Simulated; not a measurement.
# Se4Cd2, PBE: a self-consistent calculation at fixed positions

Program: an electronic-structure code (development build), plane waves with its own PAW datasets. The cell is a known structure type with other elements put in, then strained and with its atoms displaced. It was generated, and needn't be a real material.

## Input

Lengths are in Å, energies in eV and positions fractional. Keys for the starting density, mixing and convergence are left out.

```yaml
crystal:
  lattice:
    - [4.068445, 0.014898, 0.003359]
    - [0.014898, 4.032961, -0.041399]
    - [0.006862, -0.084587, 8.125285]
  atoms:
    - { symbol: Se, position: [0.993726, 0.966696, 0.973154] }
    - { symbol: Se, position: [0.471575, 0.490486, 0.999408] }
    - { symbol: Se, position: [0.486527, 0.994933, 0.625369] }
    - { symbol: Se, position: [0.989565, 0.532245, 0.367562] }
    - { symbol: Cd, position: [0.434215, 0.062667, 0.272006] }
    - { symbol: Cd, position: [0.070989, 0.498247, 0.730773] }
kpoints:
  mp_grid: { grid: [5, 5, 3], shift: [0.0, 0.5, 0.0] }
magnetization:
  spin_polarized: false
scf:
  occupations: { method: fermi_dirac }
  lower_state_search: "off"
hamiltonian:
  pseudopotentials: { kind: paw }
  xc: pbe
basis:
  ecutwfc: 420
```

## Result

- Free energy: -38384.6351 eV per cell, -6397.4392 eV per atom (its zero depends on the PAW datasets)
- Energy extrapolated to zero smearing: -38384.5465 eV per cell
- Valence electrons: 104
- k-points at the start of the run: 38
- Spin: not polarised

Electrons near each atom are the smooth valence density's integral over a sphere (radii in Å: Se 1.40, Cd 1.40). The spheres may overlap, only waves up to 11 Å⁻¹ are summed, and the values aren't ionic charges.

| Atom | Electrons |
|---|---|
| Se 1 | 14.82 |
| Se 2 | 14.84 |
| Se 3 | 14.85 |
| Se 4 | 14.84 |
| Cd 5 | 18.59 |
| Cd 6 | 18.67 |

Long-wave Fourier components of the smooth valence density, as its integral over the cell times exp(-iG·r), in electrons:

| h k l | d, Å | Re | Im |
|---|---|---|---|
| 0 0 1 | 8.124 | 4.16 | 2.16 |
| 1 0 0 | 4.068 | 0.00 | -15.2 |
| 0 0 2 | 4.062 | -7.13 | 4.76 |
| 0 1 0 | 4.032 | -1.21 | -1.39 |
| 0 1 -1 | 3.642 | 3.36 | 9.91 |
| 1 0 1 | 3.640 | 2.36 | 11.6 |
| 1 0 -1 | 3.635 | -1.05 | -11.3 |
| 0 1 1 | 3.582 | -5.46 | -8.52 |
| 0 1 -2 | 2.892 | 2.38 | 17.4 |
| 1 0 2 | 2.877 | -2.93 | 27.4 |
| 1 1 0 | 2.874 | -25.2 | 10.6 |
| 1 0 -2 | 2.872 | 0.31 | -9.34 |
| 1 -1 0 | 2.853 | -20.3 | -7.52 |
| 0 1 2 | 2.833 | 0.04 | -4.92 |

This state isn't known to be the ground state.
